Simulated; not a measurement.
# SnF6Zn, PBE: a self-consistent calculation at fixed positions

Program: an electronic-structure code (development build), plane waves with its own PAW datasets. The cell is a known structure type with other elements put in, then strained and with its atoms displaced. It was generated, and needn't be a real material.

## Input

Lengths are in Å, energies in eV and positions fractional. Keys for the starting density, mixing and convergence are left out.

```yaml
crystal:
  lattice:
    - [2.466903, 4.229835, -0.087352]
    - [-2.674149, 4.349489, -0.092568]
    - [0.073805, -2.953813, 4.816859]
  atoms:
    - { symbol: Sn, position: [0.47744, 0.463272, 0.479762] }
    - { symbol: F, position: [0.280835, 0.560416, 0.7934] }
    - { symbol: F, position: [0.903003, 0.213514, 0.758641] }
    - { symbol: F, position: [0.593342, 0.992618, 0.767421] }
    - { symbol: F, position: [0.772939, 0.373589, 0.217497] }
    - { symbol: F, position: [0.107129, 0.717674, 0.191232] }
    - { symbol: F, position: [0.429561, 0.118152, 0.286086] }
    - { symbol: Zn, position: [0.971138, 0.947894, 0.956182] }
kpoints:
  mp_grid: { grid: [5, 4, 4], shift: [0.5, 0.0, 0.0] }
magnetization:
  spin_polarized: false
scf:
  occupations: { method: gaussian, width: 0.0216 }
  lower_state_search: "off"
hamiltonian:
  pseudopotentials: { kind: paw }
  xc: pbe
basis:
  ecutwfc: 420
```

## Result

- Free energy: -14190.7342 eV per cell, -1773.8418 eV per atom (its zero depends on the PAW datasets)
- Energy extrapolated to zero smearing: -14190.7342 eV per cell
- Valence electrons: 68
- k-points at the start of the run: 42
- Spin: not polarised

Electrons near each atom are the smooth valence density's integral over a sphere (radii in Å: Sn 1.40, F 0.96, Zn 1.40). The spheres may overlap, only waves up to 11 Å⁻¹ are summed, and the values aren't ionic charges.

| Atom | Electrons |
|---|---|
| Sn 1 | 12.92 |
| F 2 | 6.68 |
| F 3 | 6.69 |
| F 4 | 6.80 |
| F 5 | 6.66 |
| F 6 | 6.71 |
| F 7 | 6.93 |
| Zn 8 | 12.91 |

Long-wave Fourier components of the smooth valence density, as the integral over the cell of the density times exp(-iG·r), in electrons:

| h k l | d, Å | Re | Im |
|---|---|---|---|
| 0 0 1 | 4.754 | 4.13 | 1.85 |
| 0 1 0 | 4.265 | 0.25 | -5.26 |
| 1 1 -1 | 4.149 | 5.39 | -0.04 |
| 1 0 0 | 4.108 | -1.44 | 0.93 |
| 0 1 -1 | 3.844 | 14.7 | 0.98 |
| 1 0 -1 | 3.726 | 22.0 | -0.21 |
| 1 1 0 | 3.608 | 19.5 | 14.1 |
| 1 1 -2 | 2.797 | 15.1 | 0.76 |
| 0 1 1 | 2.765 | 11.5 | 11.9 |
| 1 0 1 | 2.722 | 15.3 | 4.04 |
| 1 -1 0 | 2.568 | -1.84 | 0.00 |
| 1 2 -1 | 2.548 | -1.92 | 5.16 |
| 2 1 -1 | 2.447 | 2.99 | 7.93 |
| 0 1 -2 | 2.433 | -3.51 | 1.55 |

This state isn't known to be the ground state.
